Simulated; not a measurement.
# Ba2N4Ga4O15, a composed functional: a self-consistent calculation at fixed positions

Program: an electronic-structure code (development build), plane waves with its own PAW datasets. The cell is a crystal's, with a point defect. It was generated, and needn't be a real material.

## Input

Lengths are in Å, energies in eV and positions fractional. Keys for the starting density, mixing and convergence are left out.

```yaml
crystal:
  lattice:
    - [7.448866, 4.296224, -4.6e-05]
    - [-2.369149, 4.099106, 0.066112]
    - [2.431225, 1.521596, 8.048348]
  atoms:
    - { symbol: Ba, position: [0.001214, 0.989607, 0.000852] }
    - { symbol: Ba, position: [0.502501, 0.491903, 0.002331] }
    - { symbol: "N", position: [0.326479, 0.494763, 0.509291] }
    - { symbol: "N", position: [0.831639, 0.008285, 0.505461] }
    - { symbol: "N", position: [0.168272, 0.009869, 0.489329] }
    - { symbol: "N", position: [0.671653, 0.511161, 0.487728] }
    - { symbol: Ga, position: [0.071013, 0.509073, 0.280464] }
    - { symbol: Ga, position: [0.581537, 0.996979, 0.27557] }
    - { symbol: Ga, position: [0.423503, 0.982278, 0.723717] }
    - { symbol: Ga, position: [0.926641, 0.499564, 0.726249] }
    - { symbol: O, position: [0.138829, 0.508323, 0.065367] }
    - { symbol: O, position: [0.648646, 0.005182, 0.071157] }
    - { symbol: O, position: [0.348025, 0.010554, 0.937359] }
    - { symbol: O, position: [0.856101, 0.49575, 0.937126] }
    - { symbol: O, position: [0.8901, 0.32713, 0.343607] }
    - { symbol: O, position: [0.214299, 0.343775, 0.350126] }
    - { symbol: O, position: [0.719165, 0.850389, 0.346586] }
    - { symbol: O, position: [0.041796, 0.811765, 0.344548] }
    - { symbol: O, position: [0.54785, 0.314281, 0.343353] }
    - { symbol: O, position: [0.111091, 0.67095, 0.654198] }
    - { symbol: O, position: [0.60442, 0.16939, 0.651773] }
    - { symbol: O, position: [0.283151, 0.144984, 0.65182] }
    - { symbol: O, position: [0.783015, 0.655069, 0.655164] }
    - { symbol: O, position: [0.45712, 0.668208, 0.654522] }
    - { symbol: O, position: [0.957606, 0.175219, 0.662556] }
kpoints:
  mp_grid: { grid: [3, 4, 3], shift: [0.0, 0.0, 0.5] }
magnetization:
  spin_polarized: false
scf:
  occupations: { method: fermi_dirac, width: 0.0576 }
  lower_state_search: "off"
hamiltonian:
  pseudopotentials: { kind: paw }
  xc: { exchange: slater, correlation: lda }
basis:
  ecutwfc: 420
```

## Result

- Free energy: -36166.8418 eV per cell, -1446.6737 eV per atom (its zero depends on the PAW datasets)
- Energy extrapolated to zero smearing: -36166.7429 eV per cell
- Valence electrons: 182
- k-points at the start of the run: 19
- Spin: not polarised

Electrons near each atom are the smooth valence density's integral over a sphere (radii in Å: Ba 1.40, N 1.02, Ga 1.40, O 0.95). The spheres may overlap, only waves up to 11 Å⁻¹ are summed, and the values aren't ionic charges.

| Atom | Electrons |
|---|---|
| Ba 1 | 7.32 |
| Ba 2 | 7.31 |
| N 3 | 3.99 |
| N 4 | 3.98 |
| N 5 | 4.01 |
| N 6 | 3.99 |
| Ga 7 | 15.58 |
| Ga 8 | 14.83 |
| Ga 9 | 15.25 |
| Ga 10 | 15.26 |
| O 11 | 5.57 |
| O 12 | 5.66 |
| O 13 | 5.58 |
| O 14 | 5.60 |
| O 15 | 5.53 |
| O 16 | 5.52 |
| O 17 | 5.58 |
| O 18 | 5.70 |
| O 19 | 5.62 |
| O 20 | 5.53 |
| O 21 | 5.51 |
| O 22 | 5.49 |
| O 23 | 5.51 |
| O 24 | 5.62 |
| O 25 | 5.55 |

Long-wave Fourier components of the smooth valence density, as its integral over the cell times exp(-iG·r), in electrons:

| h k l | d, Å | Re | Im |
|---|---|---|---|
| 1 0 0 | 8.100 | 5.81 | 4.37 |
| 0 0 1 | 8.046 | -24.3 | 4.20 |
| 1 0 1 | 7.003 | 2.62 | -5.43 |
| 1 0 -1 | 4.940 | -6.50 | 2.13 |
| 0 1 0 | 4.733 | -2.38 | -3.36 |
| 2 0 1 | 4.233 | -36.1 | 4.72 |
| 1 0 2 | 4.210 | -4.96 | 2.97 |
| 0 1 1 | 4.128 | -2.68 | 3.76 |
| 1 -1 0 | 4.104 | -28.8 | -2.53 |
| 1 1 0 | 4.069 | -33.2 | 5.57 |
| 2 0 0 | 4.050 | 22.8 | -5.95 |
| 0 1 -1 | 4.033 | 5.45 | 0.50 |
| 0 0 2 | 4.023 | -19.7 | -4.23 |
| 1 1 1 | 3.949 | 32.2 | -1.35 |

This state isn't known to be the ground state.
